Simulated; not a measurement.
# Ho2As4Cu2, RPBE: a self-consistent calculation at fixed positions

Program: an electronic-structure code (development build), plane waves with its own PAW datasets. The cell is a known structure type with other elements put in, then strained and with its atoms displaced. It was generated, and needn't be a real material.

## Input

Lengths are in Å, energies in eV and positions fractional. Keys for the starting density, mixing and convergence are left out.

```yaml
crystal:
  lattice:
    - [4.025378, -0.047062, 0.078641]
    - [-0.047062, 3.905672, -0.10993]
    - [0.19944, -0.278792, 9.546214]
  atoms:
    - { symbol: Ho, position: [0.251714, 0.235765, 0.240334] }
    - { symbol: Ho, position: [0.753005, 0.763871, 0.753949] }
    - { symbol: As, position: [0.759956, 0.25662, 0.994711] }
    - { symbol: As, position: [0.257398, 0.742282, 0.000221] }
    - { symbol: As, position: [0.732946, 0.740617, 0.334448] }
    - { symbol: As, position: [0.263656, 0.25305, 0.670475] }
    - { symbol: Cu, position: [0.75913, 0.278983, 0.499218] }
    - { symbol: Cu, position: [0.232808, 0.770389, 0.499058] }
kpoints:
  mp_grid: { grid: [5, 5, 2], shift: [0.0, 0.5, 0.0] }
magnetization:
  spin_polarized: false
scf:
  occupations: { method: gaussian, width: 0.048 }
  lower_state_search: "off"
hamiltonian:
  pseudopotentials: { kind: paw }
  xc: rpbe
basis:
  ecutwfc: 420
```

## Result

- Free energy: -55370.2615 eV per cell, -6921.2827 eV per atom (its zero depends on the PAW datasets)
- Energy extrapolated to zero smearing: -55370.2198 eV per cell
- Valence electrons: 140
- k-points at the start of the run: 26
- Spin: not polarised

Electrons near each atom are the smooth valence density's integral over a sphere (radii in Å: Ho 1.40, As 1.40, Cu 1.40). The spheres may overlap, only waves up to 11 Å⁻¹ are summed, and the values aren't ionic charges.

| Atom | Electrons |
|---|---|
| Ho 1 | 19.01 |
| Ho 2 | 19.03 |
| As 3 | 13.98 |
| As 4 | 13.99 |
| As 5 | 14.26 |
| As 6 | 14.22 |
| Cu 7 | 18.62 |
| Cu 8 | 18.63 |

Long-wave Fourier components of the smooth valence density, as its integral over the cell times exp(-iG·r), in electrons:

| h k l | d, Å | Re | Im |
|---|---|---|---|
| 0 0 1 | 9.529 | -20.6 | 0.51 |
| 0 0 2 | 4.765 | 11.7 | 0.33 |
| 1 0 0 | 4.022 | 0.72 | 0.04 |
| 0 1 0 | 3.900 | -0.02 | 0.12 |
| 1 0 1 | 3.759 | -12.9 | -0.27 |
| 0 1 -1 | 3.683 | 10.8 | -1.32 |
| 1 0 -1 | 3.654 | 10.0 | -1.58 |
| 0 1 1 | 3.540 | -9.76 | -0.62 |
| 0 0 3 | 3.176 | 8.03 | -0.68 |
| 1 0 2 | 3.135 | -17.2 | 0.37 |
| 0 1 -2 | 3.105 | 15.6 | 1.08 |
| 1 0 -2 | 3.015 | 23.7 | 0.61 |
| 0 1 2 | 2.938 | -22.2 | 0.12 |
| 1 -1 0 | 2.831 | -1.88 | -4.57 |

This state isn't known to be the ground state.
